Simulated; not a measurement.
# Ce2MgH6, PBE: a self-consistent calculation at fixed positions

Program: an electronic-structure code (development build), plane waves with its own PAW datasets. The cell is a known structure type with other elements put in, at an estimated volume. It was generated, and needn't be a real material.

## Input

Lengths are in Å, energies in eV and positions fractional. Keys for the starting density, mixing and convergence are left out.

```yaml
crystal:
  lattice:
    - [5.48451904, 0.0, 0.0]
    - [-2.74225901, 4.74973605, 0.0]
    - [0.0, 0.0, 4.08421532]
  atoms:
    - { symbol: Ce, position: [0.3333, 0.6667, 0.2641] }
    - { symbol: Ce, position: [0.6667, 0.3333, 0.7359] }
    - { symbol: Mg, position: [0.0, 0.0, 0.0] }
    - { symbol: H, position: [0.8221, 0.1779, 0.243] }
    - { symbol: H, position: [0.8221, 0.6442, 0.243] }
    - { symbol: H, position: [0.3558, 0.1779, 0.243] }
    - { symbol: H, position: [0.1779, 0.8221, 0.757] }
    - { symbol: H, position: [0.6442, 0.8221, 0.757] }
    - { symbol: H, position: [0.1779, 0.3558, 0.757] }
kpoints:
  mp_grid: { grid: [4, 4, 5], shift: [0.0, 0.0, 0.5] }
magnetization:
  spin_polarized: true
scf:
  occupations: { method: fermi_dirac }
hamiltonian:
  pseudopotentials: { kind: paw }
  xc: pbe
total_charge: -1
basis:
  ecutwfc: 420
```

## Result

- Free energy: -15162.6645 eV per cell, -1684.7405 eV per atom (its zero depends on the PAW datasets)
- Energy extrapolated to zero smearing: -15162.4736 eV per cell
- Valence electrons: 41
- k-points at the start of the run: 27
- Spin: collinear
- Total spin moment of the cell: about 4.2 μB

Electrons near each atom are the smooth valence density's integral over a sphere (radii in Å: Ce 1.40, Mg 1.40, H 0.66). The spheres may overlap, only waves up to 11 Å⁻¹ are summed, and the values aren't ionic charges. The spin moments are the program's own, from other spheres that don't overlap.

| Atom | Electrons | Spin moment, μB |
|---|---|---|
| Ce 1 | 9.50 | 1.24 |
| Ce 2 | 9.50 | 1.24 |
| Mg 3 | 9.27 | 0.01 |
| H 4 | 0.65 | 0.00 |
| H 5 | 0.65 | 0.00 |
| H 6 | 0.65 | 0.00 |
| H 7 | 0.65 | 0.00 |
| H 8 | 0.65 | 0.00 |
| H 9 | 0.65 | 0.00 |

Long-wave Fourier components of the smooth valence density, as its integral over the cell times exp(-iG·r), in electrons:

| h k l | d, Å | Re | Im |
|---|---|---|---|
| 0 1 0 | 4.750 | 0.89 | 0.00 |
| 1 0 0 | 4.750 | 0.89 | 0.00 |
| 1 -1 0 | 4.750 | 0.88 | 0.00 |
| 0 0 1 | 4.084 | 7.03 | 0.00 |
| 0 1 1 | 3.097 | 14.6 | 0.00 |
| 0 1 -1 | 3.097 | 0.72 | 0.00 |
| 1 0 1 | 3.097 | 0.72 | 0.00 |
| 1 0 -1 | 3.097 | 14.6 | 0.00 |
| 1 -1 1 | 3.097 | 14.5 | 0.00 |
| 1 -1 -1 | 3.097 | 0.73 | 0.00 |
| 1 1 0 | 2.742 | 13.3 | 0.00 |
| 1 -2 0 | 2.742 | 13.3 | 0.00 |
| 2 -1 0 | 2.742 | 13.3 | 0.00 |
| 0 2 0 | 2.375 | 1.83 | 0.00 |

This state isn't known to be the ground state. An open f shell has many self-consistent states, and a run often ends in a higher one.
